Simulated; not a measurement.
# NS10Cl6SbBa2Sn2Ag4, r2SCAN: a self-consistent calculation at fixed positions

Program: an electronic-structure code (development build), plane waves with its own PAW datasets. The cell is a stack of two films. It was generated, and needn't be a real material.

## Input

Lengths are in Å, energies in eV and positions fractional. Keys for the starting density, mixing and convergence are left out.

```yaml
crystal:
  lattice:
    - [6.725442, -0.005368, -0.018853]
    - [-1.095867, -6.603848, -0.006309]
    - [-0.044288, 0.022383, 15.773906]
  atoms:
    - { symbol: "N", position: [0.712732, 0.073885, 0.178545] }
    - { symbol: S, position: [0.816574, 0.960767, 0.261604] }
    - { symbol: S, position: [0.589545, 0.168268, 0.112656] }
    - { symbol: Cl, position: [0.375529, 0.392885, 0.293226] }
    - { symbol: Cl, position: [0.042358, 0.712221, 0.079919] }
    - { symbol: Sb, position: [0.221702, 0.568064, 0.178452] }
    - { symbol: Cl, position: [0.28254, 0.837065, 0.263282] }
    - { symbol: Cl, position: [0.962333, 0.481195, 0.269637] }
    - { symbol: Cl, position: [0.47794, 0.62973, 0.099295] }
    - { symbol: Cl, position: [0.119307, 0.288772, 0.088673] }
    - { symbol: Ba, position: [0.885222, 0.86191, 0.636819] }
    - { symbol: Ba, position: [0.388908, 0.398145, 0.918114] }
    - { symbol: Sn, position: [0.392231, 0.382886, 0.62949] }
    - { symbol: Sn, position: [0.857337, 0.915005, 0.916505] }
    - { symbol: Ag, position: [0.364935, 0.841518, 0.481742] }
    - { symbol: Ag, position: [0.850274, 0.355537, 0.775225] }
    - { symbol: Ag, position: [0.954058, 0.425914, 0.486662] }
    - { symbol: Ag, position: [0.434029, 0.945281, 0.768378] }
    - { symbol: S, position: [0.744306, 0.700488, 0.464527] }
    - { symbol: S, position: [0.192294, 0.209154, 0.72969] }
    - { symbol: S, position: [0.765383, 0.379614, 0.636119] }
    - { symbol: S, position: [0.249207, 0.867051, 0.914114] }
    - { symbol: S, position: [0.350362, 0.781654, 0.621193] }
    - { symbol: S, position: [0.831385, 0.264313, 0.910203] }
    - { symbol: S, position: [0.22845, 0.188112, 0.510506] }
    - { symbol: S, position: [0.712588, 0.73082, 0.799968] }
kpoints:
  mp_grid: { grid: [3, 3, 2], shift: [0.5, 0.5, 0.5] }
magnetization:
  spin_polarized: false
scf:
  occupations: { method: fermi_dirac, width: 0.0907 }
  lower_state_search: "off"
hamiltonian:
  pseudopotentials: { kind: paw }
  xc: r2scan
total_charge: -1
basis:
  ecutwfc: 500
```

## Result

- Free energy: -76870.0800 eV per cell, -2956.5415 eV per atom (its zero depends on the PAW datasets)
- Energy extrapolated to zero smearing: -76869.9268 eV per cell
- Valence electrons: 247
- k-points at the start of the run: 9
- Spin: not polarised

Electrons near each atom are the smooth valence density's integral over a sphere (radii in Å: N 1.02, S 1.32, Cl 1.28, Sb 1.40, Ba 1.40, Sn 1.40, Ag 1.40). The spheres may overlap, only waves up to 11 Å⁻¹ are summed, and the values aren't ionic charges.

| Atom | Electrons |
|---|---|
| N 1 | 5.09 |
| S 2 | 5.25 |
| S 3 | 5.81 |
| Cl 4 | 6.21 |
| Cl 5 | 6.34 |
| Sb 6 | 13.72 |
| Cl 7 | 6.35 |
| Cl 8 | 6.32 |
| Cl 9 | 6.45 |
| Cl 10 | 6.31 |
| Ba 11 | 7.37 |
| Ba 12 | 7.29 |
| Sn 13 | 12.29 |
| Sn 14 | 12.29 |
| Ag 15 | 18.02 |
| Ag 16 | 18.33 |
| Ag 17 | 17.92 |
| Ag 18 | 18.00 |
| S 19 | 5.17 |
| S 20 | 5.45 |
| S 21 | 5.42 |
| S 22 | 5.20 |
| S 23 | 5.39 |
| S 24 | 5.52 |
| S 25 | 5.28 |
| S 26 | 5.45 |

Long-wave Fourier components of the smooth valence density, as its integral over the cell times exp(-iG·r), in electrons:

| h k l | d, Å | Re | Im |
|---|---|---|---|
| 0 0 1 | 15.774 | -9.68 | 28.6 |
| 0 0 2 | 7.887 | -11.1 | -13.5 |
| 1 0 0 | 6.636 | 2.58 | -14.9 |
| 0 1 0 | 6.605 | -13.9 | 4.21 |
| 1 0 -1 | 6.130 | 24.5 | 19.6 |
| 1 0 1 | 6.103 | -17.0 | 0.95 |
| 0 1 -1 | 6.098 | -4.23 | -20.0 |
| 0 1 1 | 6.086 | 25.5 | 15.1 |
| 0 0 3 | 5.258 | -45.8 | -2.34 |
| 1 -1 0 | 5.116 | -40.0 | 19.4 |
| 1 0 -2 | 5.093 | 30.1 | -14.2 |
| 0 1 -2 | 5.071 | 0.58 | -6.34 |
| 1 0 2 | 5.062 | -8.40 | 0.80 |
| 0 1 2 | 5.057 | -7.24 | 29.2 |

This state isn't known to be the ground state.
